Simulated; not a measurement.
# N2C4H2, a composed functional: a self-consistent calculation at fixed positions

Program: an electronic-structure code (development build), plane waves with its own PAW datasets. The system is an isolated atom, molecule or cluster in a periodic box.

## Input

Lengths are in Å, energies in eV and positions fractional. Keys for the starting density, mixing and convergence are left out.

```yaml
crystal:
  lattice:
    - [12.646194, 0.0, 0.0]
    - [0.0, 11.787021, 0.0]
    - [0.0, 0.0, 11.856874]
  atoms:
    - { symbol: "N", position: [0.574449193, 0.602268792, 0.388761465] }
    - { symbol: "N", position: [0.473836364, 0.589956149, 0.405914631] }
    - { symbol: C, position: [0.431358278, 0.524037857, 0.479854331] }
    - { symbol: C, position: [0.502744474, 0.452632708, 0.547834626] }
    - { symbol: C, position: [0.608021966, 0.461375553, 0.529750862], spin: 1.0 }
    - { symbol: C, position: [0.649481701, 0.532845131, 0.450933778], spin: 1.0 }
    - { symbol: H, position: [0.350518299, 0.522122171, 0.498596328] }
    - { symbol: H, position: [0.468954488, 0.397731208, 0.611238535] }
kpoints:
  mp_grid: { grid: [1, 1, 1], shift: [0, 0, 0] }
magnetization:
  spin_polarized: true
scf:
  occupations: { method: gaussian, width: 0.1437 }
hamiltonian:
  pseudopotentials: { kind: paw }
  xc: { exchange: pbesol, correlation: pbesol, exx: { coeff: 0.173 } }
basis:
  ecutwfc: 420
```

## Result

- Free energy: -1773.5267 eV per cell, -221.6908 eV per atom (its zero depends on the PAW datasets)
- Energy extrapolated to zero smearing: -1773.5267 eV per cell
- Valence electrons: 28
- k-points at the start of the run: 1
- Spin: collinear
- Total spin moment of the cell: about 0.0 μB

Electrons near each atom are the smooth valence density's integral over a sphere (radii in Å: N 1.02, C 1.06, H 0.66). The spheres may overlap, only waves up to 11 Å⁻¹ are summed, and the values aren't ionic charges. The spin moments are the program's own, from other spheres that don't overlap.

| Atom | Electrons | Spin moment, μB |
|---|---|---|
| N 1 | 5.34 | -0.07 |
| N 2 | 5.63 | 0.00 |
| C 3 | 4.87 | -0.02 |
| C 4 | 4.60 | 0.01 |
| C 5 | 4.42 | -0.14 |
| C 6 | 4.20 | 0.21 |
| H 7 | 0.91 | 0.00 |
| H 8 | 0.87 | -0.01 |

Long-wave Fourier components of the smooth valence density, as its integral over the cell times exp(-iG·r), in electrons:

| h k l | d, Å | Re | Im |
|---|---|---|---|
| 1 0 0 | 12.646 | -23.4 | 4.59 |
| 0 0 1 | 11.857 | -24.3 | -5.21 |
| 0 1 0 | 11.787 | -24.6 | 4.54 |
| 1 0 1 | 8.650 | 21.5 | 0.45 |
| 1 0 -1 | 8.650 | 18.9 | -8.22 |
| 1 1 0 | 8.622 | 19.7 | -7.87 |
| 1 -1 0 | 8.622 | 21.1 | -0.14 |
| 0 1 1 | 8.359 | 26.0 | 0.72 |
| 0 1 -1 | 8.359 | 17.1 | -7.50 |
| 1 1 1 | 6.973 | -22.4 | 3.69 |
| 1 1 -1 | 6.973 | -12.4 | 8.85 |
| 1 -1 1 | 6.973 | -15.2 | -3.61 |
| 1 -1 -1 | 6.973 | -21.1 | 4.74 |
| 2 0 0 | 6.323 | 13.0 | -5.29 |

This state isn't known to be the ground state.
